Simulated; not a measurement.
# TlSe2Ge2, PBE: a self-consistent calculation at fixed positions

Program: an electronic-structure code (development build), plane waves with its own PAW datasets. The cell is a known structure type with other elements put in, at an estimated volume. It was generated, and needn't be a real material.

## Input

Lengths are in Å, energies in eV and positions fractional. Keys for the starting density, mixing and convergence are left out.

```yaml
crystal:
  lattice:
    - [0.0, 4.556211, 0.0]
    - [4.556211, 0.0, 0.0]
    - [2.278106, 2.278106, -5.679285]
  atoms:
    - { symbol: Tl, position: [0.0, 0.0, 0.0] }
    - { symbol: Se, position: [0.75, 0.25, 0.5] }
    - { symbol: Se, position: [0.25, 0.75, 0.5] }
    - { symbol: Ge, position: [0.375, 0.375, 0.25] }
    - { symbol: Ge, position: [0.625, 0.625, 0.75] }
kpoints:
  mp_grid: { grid: [4, 4, 3], shift: [0.5, 0.5, 0.5] }
magnetization:
  spin_polarized: false
scf:
  occupations: { method: cold, width: 0.0109 }
  lower_state_search: "off"
hamiltonian:
  pseudopotentials: { kind: paw }
  xc: pbe
basis:
  ecutwfc: 420
```

## Result

- Free energy: -30971.6949 eV per cell, -6194.3390 eV per atom (its zero depends on the PAW datasets)
- Energy extrapolated to zero smearing: -30971.6947 eV per cell
- Valence electrons: 73
- k-points at the start of the run: 16
- Spin: not polarised

Electrons near each atom are the smooth valence density's integral over a sphere (radii in Å: Tl 1.40, Se 1.40, Ge 1.40). The spheres may overlap, only waves up to 11 Å⁻¹ are summed, and the values aren't ionic charges.

| Atom | Electrons |
|---|---|
| Tl 1 | 11.13 |
| Se 2 | 15.02 |
| Se 3 | 15.02 |
| Ge 4 | 12.74 |
| Ge 5 | 12.74 |

Long-wave Fourier components of the smooth valence density, as its integral over the cell times exp(-iG·r), in electrons:

| h k l | d, Å | Re | Im |
|---|---|---|---|
| 0 0 1 | 5.679 | -17.7 | 0.00 |
| 0 1 0 | 4.229 | -6.82 | 0.00 |
| 1 0 0 | 4.229 | -6.82 | 0.00 |
| 1 0 1 | 4.229 | -6.82 | 0.00 |
| 0 1 1 | 4.229 | -6.82 | 0.00 |
| 1 -1 0 | 3.222 | 4.65 | 0.00 |
| 1 1 1 | 3.222 | 4.66 | 0.00 |
| 0 1 -1 | 2.912 | 20.0 | 0.00 |
| 1 0 2 | 2.912 | 20.0 | 0.00 |
| 0 1 2 | 2.912 | 20.0 | 0.00 |
| 1 0 -1 | 2.912 | 20.0 | 0.00 |
| 0 0 2 | 2.840 | 8.86 | 0.00 |
| 1 -1 1 | 2.802 | 27.2 | 0.00 |
| 1 1 0 | 2.802 | 27.2 | 0.00 |

This state isn't known to be the ground state.
